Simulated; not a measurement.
# Fe4Li4, a composed functional: a self-consistent calculation at fixed positions

Program: an electronic-structure code (development build), plane waves with its own PAW datasets. The cell is a known structure type with other elements put in, at an estimated volume. It was generated, and needn't be a real material.

## Input

Lengths are in Å, energies in eV and positions fractional. Keys for the starting density, mixing and convergence are left out.

```yaml
crystal:
  lattice:
    - [4.466571, 0.0, 0.0]
    - [0.0, 6.055714, 0.0]
    - [0.0, 0.0, 3.246612]
  atoms:
    - { symbol: Fe, position: [0.125, 0.18, 0.25] }
    - { symbol: Fe, position: [0.875, 0.82, 0.75] }
    - { symbol: Fe, position: [0.625, 0.32, 0.75] }
    - { symbol: Fe, position: [0.375, 0.68, 0.25] }
    - { symbol: Li, position: [0.61, 0.04, 0.25] }
    - { symbol: Li, position: [0.39, 0.96, 0.75] }
    - { symbol: Li, position: [0.11, 0.46, 0.75] }
    - { symbol: Li, position: [0.89, 0.54, 0.25] }
kpoints:
  mp_grid: { grid: [3, 2, 4], shift: [0, 0, 0] }
magnetization:
  spin_polarized: false
scf:
  occupations: { method: fermi_dirac }
hamiltonian:
  pseudopotentials: { kind: paw }
  xc:
    exchange: pbe
    correlation: pbe
    exx: { coeff: 0.191, omega: 0.269 }
basis:
  ecutwfc: 420
```

## Result

The hybrid ran on the mesh above. Its free energy and density were then corrected to a 4×3×6 mesh, by adding the change that a PBE run showed between the two meshes.

- Free energy: -18721.7724 eV per cell, -2340.2216 eV per atom (its zero depends on the PAW datasets)
- Valence electrons: 76
- k-points at the start of the run: 12
- Spin: not polarised

Electrons near each atom are the smooth valence density's integral over a sphere (radii in Å: Fe 1.40, Li 1.40). The spheres may overlap, only waves up to 11 Å⁻¹ are summed, and the values aren't ionic charges.

| Atom | Electrons |
|---|---|
| Fe 1 | 15.44 |
| Fe 2 | 15.44 |
| Fe 3 | 15.44 |
| Fe 4 | 15.44 |
| Li 5 | 3.74 |
| Li 6 | 3.74 |
| Li 7 | 3.74 |
| Li 8 | 3.74 |

Long-wave Fourier components of the smooth valence density, as its integral over the cell times exp(-iG·r), in electrons:

| h k l | d, Å | Re | Im |
|---|---|---|---|
| 1 1 0 | 3.595 | 8.71 | 0.00 |
| 1 -1 0 | 3.595 | 8.71 | 0.00 |
| 0 2 0 | 3.028 | -22.7 | 0.00 |
| 1 0 1 | 2.626 | -25.2 | 0.00 |
| 1 0 -1 | 2.626 | 25.2 | 0.00 |
| 1 2 0 | 2.506 | -20.1 | 0.00 |
| 1 -2 0 | 2.506 | 20.1 | 0.00 |
| 1 1 1 | 2.409 | -23.9 | 0.00 |
| 1 1 -1 | 2.409 | 23.9 | 0.00 |
| 1 -1 1 | 2.409 | 23.9 | 0.00 |
| 1 -1 -1 | 2.409 | -23.9 | 0.00 |
| 2 0 0 | 2.233 | 1.08 | 0.00 |
| 0 2 1 | 2.214 | -31.3 | 0.00 |
| 0 2 -1 | 2.214 | 31.3 | 0.00 |

This state isn't known to be the ground state.
